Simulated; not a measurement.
# Pb4O4H4Br4Cs3Cl6Sc, r2SCAN: a self-consistent calculation at fixed positions

Program: an electronic-structure code (development build), plane waves with its own PAW datasets. The cell is a stack of two films. It was generated, and needn't be a real material.

## Input

Lengths are in Å, energies in eV and positions fractional. Keys for the starting density, mixing and convergence are left out.

```yaml
crystal:
  lattice:
    - [9.011796, -0.037822, -0.002079]
    - [-0.034493, 8.211842, 0.004942]
    - [-0.002166, 0.005646, 9.361879]
  atoms:
    - { symbol: Pb, position: [0.584952, 0.759389, 0.173865] }
    - { symbol: Pb, position: [0.910818, 0.135386, 0.390027] }
    - { symbol: Pb, position: [0.085275, 0.564701, 0.354715] }
    - { symbol: Pb, position: [0.431989, 0.187413, 0.134674] }
    - { symbol: O, position: [0.550148, 0.999145, 0.310286] }
    - { symbol: O, position: [0.965321, 0.624892, 0.089484] }
    - { symbol: O, position: [0.045311, 0.312641, 0.222001] }
    - { symbol: O, position: [0.464301, 0.704765, 0.443309] }
    - { symbol: H, position: [0.611117, 0.076293, 0.368546] }
    - { symbol: H, position: [0.897371, 0.691381, 0.143566] }
    - { symbol: H, position: [0.114376, 0.241602, 0.178895] }
    - { symbol: H, position: [0.398816, 0.626771, 0.39723] }
    - { symbol: Br, position: [0.333368, 0.578206, 0.060899] }
    - { symbol: Br, position: [0.198934, 0.945915, 0.293446] }
    - { symbol: Br, position: [0.820892, 0.989414, 0.008577] }
    - { symbol: Br, position: [0.68618, 0.368395, 0.227601] }
    - { symbol: Cs, position: [0.612786, 0.197851, 0.593733] }
    - { symbol: Cs, position: [0.114802, 0.706447, 0.599693] }
    - { symbol: Cs, position: [0.118696, 0.210004, 0.852517] }
    - { symbol: Cl, position: [0.618404, 0.707538, 0.604509] }
    - { symbol: Cl, position: [0.374001, 0.948239, 0.851371] }
    - { symbol: Cl, position: [0.105454, 0.200319, 0.58917] }
    - { symbol: Cl, position: [0.850669, 0.471636, 0.862681] }
    - { symbol: Cl, position: [0.36464, 0.460538, 0.860234] }
    - { symbol: Cl, position: [0.84244, 0.940877, 0.859959] }
    - { symbol: Sc, position: [0.615525, 0.714081, 0.852832] }
kpoints:
  mp_grid: { grid: [2, 3, 2], shift: [0.0, 0.0, 0.5] }
magnetization:
  spin_polarized: false
scf:
  occupations: { method: methfessel_paxton, width: 0.077 }
  lower_state_search: "off"
hamiltonian:
  pseudopotentials: { kind: paw }
  xc: r2scan
basis:
  ecutwfc: 500
```

## Result

- Free energy: -86882.8094 eV per cell, -3341.6465 eV per atom (its zero depends on the PAW datasets)
- Energy extrapolated to zero smearing: -86882.8083 eV per cell
- Valence electrons: 192
- k-points at the start of the run: 6
- Spin: not polarised

Electrons near each atom are the smooth valence density's integral over a sphere (radii in Å: Pb 1.40, O 0.95, H 0.66, Br 1.40, Cs 1.40, Cl 1.28, Sc 1.40). The spheres may overlap, only waves up to 11 Å⁻¹ are summed, and the values aren't ionic charges.

| Atom | Electrons |
|---|---|
| Pb 1 | 11.87 |
| Pb 2 | 11.86 |
| Pb 3 | 11.97 |
| Pb 4 | 11.79 |
| O 5 | 5.76 |
| O 6 | 5.70 |
| O 7 | 5.79 |
| O 8 | 5.76 |
| H 9 | 1.01 |
| H 10 | 1.08 |
| H 11 | 1.12 |
| H 12 | 1.07 |
| Br 13 | 6.27 |
| Br 14 | 6.04 |
| Br 15 | 7.88 |
| Br 16 | 6.06 |
| Cs 17 | 6.69 |
| Cs 18 | 6.79 |
| Cs 19 | 6.84 |
| Cl 20 | 6.27 |
| Cl 21 | 6.19 |
| Cl 22 | 6.35 |
| Cl 23 | 6.16 |
| Cl 24 | 6.40 |
| Cl 25 | 7.54 |
| Sc 26 | 9.38 |

Long-wave Fourier components of the smooth valence density, as its integral over the cell times exp(-iG·r), in electrons:

| h k l | d, Å | Re | Im |
|---|---|---|---|
| 0 0 1 | 9.362 | 9.83 | -23.1 |
| 1 0 0 | 9.012 | -4.64 | 4.31 |
| 0 1 0 | 8.212 | 1.79 | 6.26 |
| 1 0 -1 | 6.494 | -11.5 | 4.75 |
| 1 0 1 | 6.491 | -16.7 | 3.74 |
| 0 1 1 | 6.177 | -9.40 | 2.80 |
| 0 1 -1 | 6.170 | 2.43 | 4.72 |
| 1 -1 0 | 6.095 | -0.79 | 28.5 |
| 1 1 0 | 6.044 | -15.2 | -11.2 |
| 1 -1 -1 | 5.111 | 16.0 | -27.5 |
| 1 -1 1 | 5.105 | 18.8 | 13.7 |
| 1 1 1 | 5.079 | -12.0 | 7.45 |
| 1 1 -1 | 5.077 | -23.2 | -0.43 |
| 0 0 2 | 4.681 | -12.4 | 13.1 |

This state isn't known to be the ground state.
